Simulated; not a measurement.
# K2ScF6Na, PBE: a self-consistent calculation at fixed positions

Program: an electronic-structure code (development build), plane waves with its own PAW datasets. The cell matches entry 4344485 of the Crystallography Open Database, at 1.011 times its volume per atom.

## Input

Lengths are in Å, energies in eV and positions fractional. Keys for the starting density, mixing and convergence are left out.

```yaml
crystal:
  lattice:
    - [0.0, 4.25138, 4.25138]
    - [4.25138, 0.0, 4.25138]
    - [4.25138, 4.25138, 0.0]
  atoms:
    - { symbol: K, position: [0.25, 0.25, 0.25] }
    - { symbol: K, position: [0.75, 0.75, 0.75] }
    - { symbol: Sc, position: [0.0, 0.0, 0.0] }
    - { symbol: F, position: [0.7658, 0.2342, 0.2342] }
    - { symbol: F, position: [0.2342, 0.7658, 0.2342] }
    - { symbol: F, position: [0.2342, 0.7658, 0.7658] }
    - { symbol: F, position: [0.7658, 0.2342, 0.7658] }
    - { symbol: F, position: [0.2342, 0.2342, 0.7658] }
    - { symbol: F, position: [0.7658, 0.7658, 0.2342] }
    - { symbol: Na, position: [0.5, 0.5, 0.5] }
kpoints:
  mp_grid: { grid: [4, 4, 4], shift: [0.0, 0.0, 0.0] }
magnetization:
  spin_polarized: false
scf:
  occupations: { method: fermi_dirac }
  lower_state_search: "off"
hamiltonian:
  pseudopotentials: { kind: paw }
  xc: pbe
basis:
  ecutwfc: 420
```

## Result

- Free energy: -11564.3704 eV per cell, -1156.4370 eV per atom (its zero depends on the PAW datasets)
- Energy extrapolated to zero smearing: -11564.3704 eV per cell
- Valence electrons: 80
- k-points at the start of the run: 8
- Spin: not polarised

Electrons near each atom are the smooth valence density's integral over a sphere (radii in Å: K 1.40, Sc 1.40, F 0.96, Na 1.40). The spheres may overlap, only waves up to 11 Å⁻¹ are summed, and the values aren't ionic charges.

| Atom | Electrons |
|---|---|
| K 1 | 7.80 |
| K 2 | 7.80 |
| Sc 3 | 10.42 |
| F 4 | 6.73 |
| F 5 | 6.73 |
| F 6 | 6.73 |
| F 7 | 6.73 |
| F 8 | 6.73 |
| F 9 | 6.73 |
| Na 10 | 8.49 |

Long-wave Fourier components of the smooth valence density, as its integral over the cell times exp(-iG·r), in electrons:

| h k l | d, Å | Re | Im |
|---|---|---|---|
| 0 0 1 | 4.909 | 4.52 | 0.00 |
| 0 1 0 | 4.909 | 4.52 | 0.00 |
| 1 0 0 | 4.909 | 4.52 | 0.00 |
| 1 1 1 | 4.909 | 4.52 | 0.00 |
| 0 1 1 | 4.251 | 15.4 | 0.00 |
| 1 0 1 | 4.251 | 15.4 | 0.00 |
| 1 1 0 | 4.251 | 15.4 | 0.00 |
| 0 1 -1 | 3.006 | 12.4 | 0.00 |
| 1 0 -1 | 3.006 | 12.4 | 0.00 |
| 1 1 2 | 3.006 | 12.4 | 0.00 |
| 1 2 1 | 3.006 | 12.4 | 0.00 |
| 1 -1 0 | 3.006 | 12.4 | 0.00 |
| 2 1 1 | 3.006 | 12.4 | 0.00 |
| 0 1 2 | 2.564 | -1.71 | 0.00 |

This state isn't known to be the ground state.
